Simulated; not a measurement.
# CsHo3Zn4, PBEsol: a self-consistent calculation at fixed positions

Program: an electronic-structure code (development build), plane waves with its own PAW datasets. The cell is a known structure type with other elements put in, at an estimated volume. It was generated, and needn't be a real material.

## Input

Lengths are in Å, energies in eV and positions fractional. Keys for the starting density, mixing and convergence are left out.

```yaml
crystal:
  lattice:
    - [4.342184, 0.0, 0.0]
    - [0.0, 4.342184, 0.0]
    - [0.0, 0.0, 10.982314]
  atoms:
    - { symbol: Cs, position: [0.0, 0.0, 0.5] }
    - { symbol: Ho, position: [0.5, 0.5, 0.27771] }
    - { symbol: Ho, position: [0.5, 0.5, 0.72229] }
    - { symbol: Ho, position: [0.0, 0.0, 0.0] }
    - { symbol: Zn, position: [0.0, 0.5, 0.15339] }
    - { symbol: Zn, position: [0.5, 0.0, 0.15339] }
    - { symbol: Zn, position: [0.0, 0.5, 0.84661] }
    - { symbol: Zn, position: [0.5, 0.0, 0.84661] }
kpoints:
  mp_grid: { grid: [4, 4, 2], shift: [0.0, 0.0, 0.0] }
magnetization:
  spin_polarized: false
scf:
  occupations: { method: fermi_dirac }
  lower_state_search: "off"
hamiltonian:
  pseudopotentials: { kind: paw }
  xc: pbesol
basis:
  ecutwfc: 420
```

## Result

- Free energy: -52322.9080 eV per cell, -6540.3635 eV per atom (its zero depends on the PAW datasets)
- Energy extrapolated to zero smearing: -52321.8538 eV per cell
- Valence electrons: 120
- k-points at the start of the run: 12
- Spin: not polarised

Electrons near each atom are the smooth valence density's integral over a sphere (radii in Å: Cs 1.40, Ho 1.40, Zn 1.40). The spheres may overlap, only waves up to 11 Å⁻¹ are summed, and the values aren't ionic charges.

| Atom | Electrons |
|---|---|
| Cs 1 | 6.67 |
| Ho 2 | 19.20 |
| Ho 3 | 19.20 |
| Ho 4 | 19.12 |
| Zn 5 | 11.45 |
| Zn 6 | 11.45 |
| Zn 7 | 11.45 |
| Zn 8 | 11.45 |

Long-wave Fourier components of the smooth valence density, as its integral over the cell times exp(-iG·r), in electrons:

| h k l | d, Å | Re | Im |
|---|---|---|---|
| 0 0 1 | 10.982 | 31.7 | 0.00 |
| 0 0 2 | 5.491 | -24.6 | 0.00 |
| 0 1 0 | 4.342 | -11.4 | 0.00 |
| 1 0 0 | 4.342 | -11.4 | 0.00 |
| 0 1 1 | 4.038 | 16.8 | 0.00 |
| 0 1 -1 | 4.038 | 16.8 | 0.00 |
| 1 0 1 | 4.038 | 16.8 | 0.00 |
| 1 0 -1 | 4.038 | 16.8 | 0.00 |
| 0 0 3 | 3.661 | -9.85 | 0.00 |
| 0 1 2 | 3.406 | 45.9 | 0.00 |
| 0 1 -2 | 3.406 | 45.9 | 0.00 |
| 1 0 2 | 3.406 | 45.9 | 0.00 |
| 1 0 -2 | 3.406 | 45.9 | 0.00 |
| 1 1 0 | 3.070 | 10.5 | 0.00 |

This state isn't known to be the ground state.
